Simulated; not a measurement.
# Cu2S4SnFe, PBE +U with spin-orbit coupling: a self-consistent calculation at fixed positions

Program: an electronic-structure code (development build), plane waves with its own PAW datasets. The cell is strained, with displaced atoms. It was generated, and needn't be a real material.

## Input

Lengths are in Å, energies in eV and positions fractional. Keys for the starting density, mixing and convergence are left out.

```yaml
crystal:
  lattice:
    - [5.5291, -0.00455, 0.023826]
    - [-0.00455, 5.484197, 0.002799]
    - [0.023826, 0.002799, 5.473495]
  atoms:
    - { symbol: Cu, position: [0.998796, 0.462947, 0.560341], spin: 1, spin_axis: [0.00435, 0.00051, 0.99999] }
    - { symbol: Cu, position: [0.458497, 0.991158, 0.511142], spin: 1, spin_axis: [0.00435, 0.00051, 0.99999] }
    - { symbol: S, position: [0.265586, 0.284083, 0.306098] }
    - { symbol: S, position: [0.239358, 0.775421, 0.791023] }
    - { symbol: S, position: [0.766484, 0.740097, 0.321035] }
    - { symbol: S, position: [0.744059, 0.23821, 0.728857] }
    - { symbol: Sn, position: [0.014354, 0.972281, 0.96772] }
    - { symbol: Fe, position: [0.501594, 0.540826, 0.010461], spin: 4, spin_axis: [0.00435, 0.00051, 0.99999] }
kpoints:
  mp_grid: { grid: [3, 4, 4], shift: [0.5, 0.0, 0.5] }
magnetization:
  noncollinear: true
  spin_orbit: true
scf:
  occupations: { method: fermi_dirac, width: 0.0302 }
hamiltonian:
  pseudopotentials: { kind: paw_fr }
  xc: pbe
  hubbard:
    projectors: all-electron-ortho-atomic
    sites: [{ species: Fe, l: d, u_eff: 6.1 }]
basis:
  ecutwfc: 420
```

## Result

- Free energy: -27363.2340 eV per cell, -3420.4043 eV per atom (its zero depends on the PAW datasets)
- Energy extrapolated to zero smearing: -27363.2340 eV per cell
- Valence electrons: 92
- k-points at the start of the run: 48
- Spin: spinor wavefunctions
- Total spin moment of the cell: about (-0.2, 4.0, 0.2) μB

Electrons near each atom are the smooth valence density's integral over a sphere (radii in Å: Cu 1.40, S 1.32, Sn 1.40, Fe 1.40). The spheres may overlap, only waves up to 11 Å⁻¹ are summed, and the values aren't ionic charges. The spin moments are the program's own, under a smooth weight round each atom that overlaps its neighbours', so an atom can show some of a neighbour's spin and they needn't add up to the total.

| Atom | Electrons | Spin moment (x, y, z), μB |
|---|---|---|
| Cu 1 | 18.87 | 0.00, 0.03, 0.00 |
| Cu 2 | 18.70 | 0.00, 0.03, 0.00 |
| S 3 | 5.38 | 0.00, 0.04, 0.00 |
| S 4 | 6.11 | 0.00, 0.05, 0.00 |
| S 5 | 5.30 | 0.00, 0.03, 0.00 |
| S 6 | 5.51 | 0.00, 0.02, 0.00 |
| Sn 7 | 12.75 | 0.00, 0.01, 0.00 |
| Fe 8 | 15.04 | -0.16, 3.44, 0.22 |

Eigenvalues of the Hubbard occupation matrices (spin and orbital together):

- Fe 8 3d: 0.03 0.07 0.08 0.10 0.98 0.99 0.99 0.99 1.00 1.00

Long-wave Fourier components of the smooth valence density, as the integral over the cell of the density times exp(-iG·r), in electrons:

| h k l | d, Å | Re | Im |
|---|---|---|---|
| 1 0 0 | 5.529 | -1.90 | -5.19 |
| 0 1 0 | 5.484 | -2.11 | 2.46 |
| 0 0 1 | 5.473 | -11.3 | 9.37 |
| 1 0 1 | 3.907 | -2.35 | 9.28 |
| 1 -1 0 | 3.897 | -9.65 | -0.01 |
| 1 1 0 | 3.890 | -8.75 | -9.98 |
| 0 1 1 | 3.876 | -2.71 | 8.37 |
| 1 0 -1 | 3.873 | -2.80 | -6.20 |
| 0 1 -1 | 3.872 | -5.16 | 8.58 |
| 1 -1 1 | 3.183 | 44.8 | -16.0 |
| 1 1 1 | 3.181 | 51.8 | 10.6 |
| 1 -1 -1 | 3.167 | 44.6 | 16.9 |
| 1 1 -1 | 3.161 | 47.3 | -0.25 |
| 2 0 0 | 2.764 | 35.4 | 6.08 |

This state isn't known to be the ground state.
